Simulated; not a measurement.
# Li8Sb4, a composed functional: a self-consistent calculation at fixed positions

Program: an electronic-structure code (development build), plane waves with its own PAW datasets. The cell is a known structure type with other elements put in, then strained and with its atoms displaced. It was generated, and needn't be a real material.

## Input

Lengths are in Å, energies in eV and positions fractional. Keys for the starting density, mixing and convergence are left out.

```yaml
crystal:
  lattice:
    - [7.15169, 0.006908, 0.023108]
    - [0.004136, 4.333632, -0.095029]
    - [0.024289, -0.166818, 7.737543]
  atoms:
    - { symbol: Li, position: [0.018537, 0.233687, 0.263916] }
    - { symbol: Li, position: [0.489889, 0.743572, 0.772904] }
    - { symbol: Li, position: [0.521992, 0.236177, 0.19973] }
    - { symbol: Li, position: [0.02189, 0.748637, 0.701819] }
    - { symbol: Li, position: [0.333203, 0.747743, 0.423896] }
    - { symbol: Li, position: [0.169112, 0.241446, 0.922008] }
    - { symbol: Li, position: [0.848361, 0.749158, 0.082616] }
    - { symbol: Li, position: [0.648255, 0.252388, 0.558161] }
    - { symbol: Sb, position: [0.285897, 0.24272, 0.577529] }
    - { symbol: Sb, position: [0.240657, 0.749231, 0.082661] }
    - { symbol: Sb, position: [0.772212, 0.22507, 0.890102] }
    - { symbol: Sb, position: [0.713869, 0.751414, 0.406252] }
kpoints:
  mp_grid: { grid: [3, 4, 3], shift: [0.0, 0.5, 0.0] }
magnetization:
  spin_polarized: false
scf:
  occupations: { method: gaussian, width: 0.0203 }
  lower_state_search: "off"
hamiltonian:
  pseudopotentials: { kind: paw }
  xc: { exchange: { rpbe: 0.46, pbe: 0.54 }, correlation: lyp }
basis:
  ecutwfc: 420
```

## Result

- Free energy: -27582.9763 eV per cell, -2298.5814 eV per atom (its zero depends on the PAW datasets)
- Energy extrapolated to zero smearing: -27582.9744 eV per cell
- Valence electrons: 84
- k-points at the start of the run: 18
- Spin: not polarised

Electrons near each atom are the smooth valence density's integral over a sphere (radii in Å: Li 1.40, Sb 1.40). The spheres may overlap, only waves up to 11 Å⁻¹ are summed, and the values aren't ionic charges.

| Atom | Electrons |
|---|---|
| Li 1 | 2.49 |
| Li 2 | 2.53 |
| Li 3 | 2.52 |
| Li 4 | 2.48 |
| Li 5 | 3.05 |
| Li 6 | 2.93 |
| Li 7 | 2.86 |
| Li 8 | 3.08 |
| Sb 9 | 13.23 |
| Sb 10 | 13.20 |
| Sb 11 | 13.14 |
| Sb 12 | 13.20 |

Long-wave Fourier components of the smooth valence density, as its integral over the cell times exp(-iG·r), in electrons:

| h k l | d, Å | Re | Im |
|---|---|---|---|
| 0 0 1 | 7.732 | -1.06 | 0.38 |
| 1 0 0 | 7.152 | -3.50 | -0.94 |
| 1 0 1 | 5.267 | 8.71 | 0.10 |
| 1 0 -1 | 5.233 | 10.2 | -1.22 |
| 0 1 0 | 4.331 | 2.73 | 0.16 |
| 0 0 2 | 3.866 | 15.2 | 1.06 |
| 0 1 -1 | 3.850 | -17.7 | 0.16 |
| 0 1 1 | 3.710 | 19.1 | 1.76 |
| 1 1 0 | 3.708 | 1.04 | 0.73 |
| 1 -1 0 | 3.701 | -0.44 | 1.65 |
| 2 0 0 | 3.576 | -33.9 | 0.25 |
| 1 0 2 | 3.410 | -31.4 | -4.26 |
| 1 -1 1 | 3.392 | -25.8 | 0.21 |
| 1 0 -2 | 3.392 | 27.4 | -4.72 |

This state isn't known to be the ground state.
